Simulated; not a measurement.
# Si2La2Ru2, ωPBEh: a self-consistent calculation at fixed positions

Program: an electronic-structure code (development build), plane waves with its own PAW datasets. The cell matches entry 1536459 of the Crystallography Open Database, at 1.018 times its volume per atom.

## Input

Lengths are in Å, energies in eV and positions fractional. Keys for the starting density, mixing and convergence are left out.

```yaml
crystal:
  lattice:
    - [4.23626, 0.0, 0.0]
    - [0.0, 4.23626, 0.0]
    - [0.0, 0.0, 7.120458]
  atoms:
    - { symbol: Si, position: [0.25, 0.25, 0.175] }
    - { symbol: Si, position: [0.75, 0.75, 0.825] }
    - { symbol: La, position: [0.25, 0.25, 0.679] }
    - { symbol: La, position: [0.75, 0.75, 0.321] }
    - { symbol: Ru, position: [0.75, 0.25, 0.0] }
    - { symbol: Ru, position: [0.25, 0.75, 0.0] }
kpoints:
  mp_grid: { grid: [3, 3, 2], shift: [0, 0, 0] }
magnetization:
  spin_polarized: false
scf:
  occupations: { method: methfessel_paxton, width: 0.0287 }
hamiltonian:
  pseudopotentials: { kind: paw }
  xc: wpbeh
basis:
  ecutwfc: 420
```

## Result

The hybrid ran on the mesh above. Its free energy and density were then corrected to a 4×4×3 mesh, by adding the change that a PBE run showed between the two meshes.

- Free energy: -25535.5977 eV per cell, -4255.9330 eV per atom (its zero depends on the PAW datasets)
- Valence electrons: 62
- k-points at the start of the run: 6
- Spin: not polarised

Electrons near each atom are the smooth valence density's integral over a sphere (radii in Å: Si 1.40, La 1.40, Ru 1.40). The spheres may overlap, only waves up to 11 Å⁻¹ are summed, and the values aren't ionic charges.

| Atom | Electrons |
|---|---|
| Si 1 | 3.70 |
| Si 2 | 3.70 |
| La 3 | 8.22 |
| La 4 | 8.22 |
| Ru 5 | 15.40 |
| Ru 6 | 15.40 |

Long-wave Fourier components of the smooth valence density, as its integral over the cell times exp(-iG·r), in electrons:

| h k l | d, Å | Re | Im |
|---|---|---|---|
| 0 0 1 | 7.120 | 24.5 | 0.00 |
| 0 1 1 | 3.641 | 6.51 | 0.00 |
| 0 1 -1 | 3.641 | -6.51 | 0.00 |
| 1 0 1 | 3.641 | 6.51 | 0.00 |
| 1 0 -1 | 3.641 | -6.51 | 0.00 |
| 0 0 2 | 3.560 | 13.6 | 0.00 |
| 1 1 0 | 2.995 | 9.27 | 0.00 |
| 1 -1 0 | 2.995 | -9.27 | 0.00 |
| 1 1 1 | 2.761 | 20.1 | 0.00 |
| 1 1 -1 | 2.761 | 20.1 | 0.00 |
| 1 -1 1 | 2.761 | -20.1 | 0.00 |
| 1 -1 -1 | 2.761 | -20.1 | 0.00 |
| 0 1 2 | 2.725 | -6.29 | 0.00 |
| 0 1 -2 | 2.725 | 6.29 | 0.00 |

This state isn't known to be the ground state.
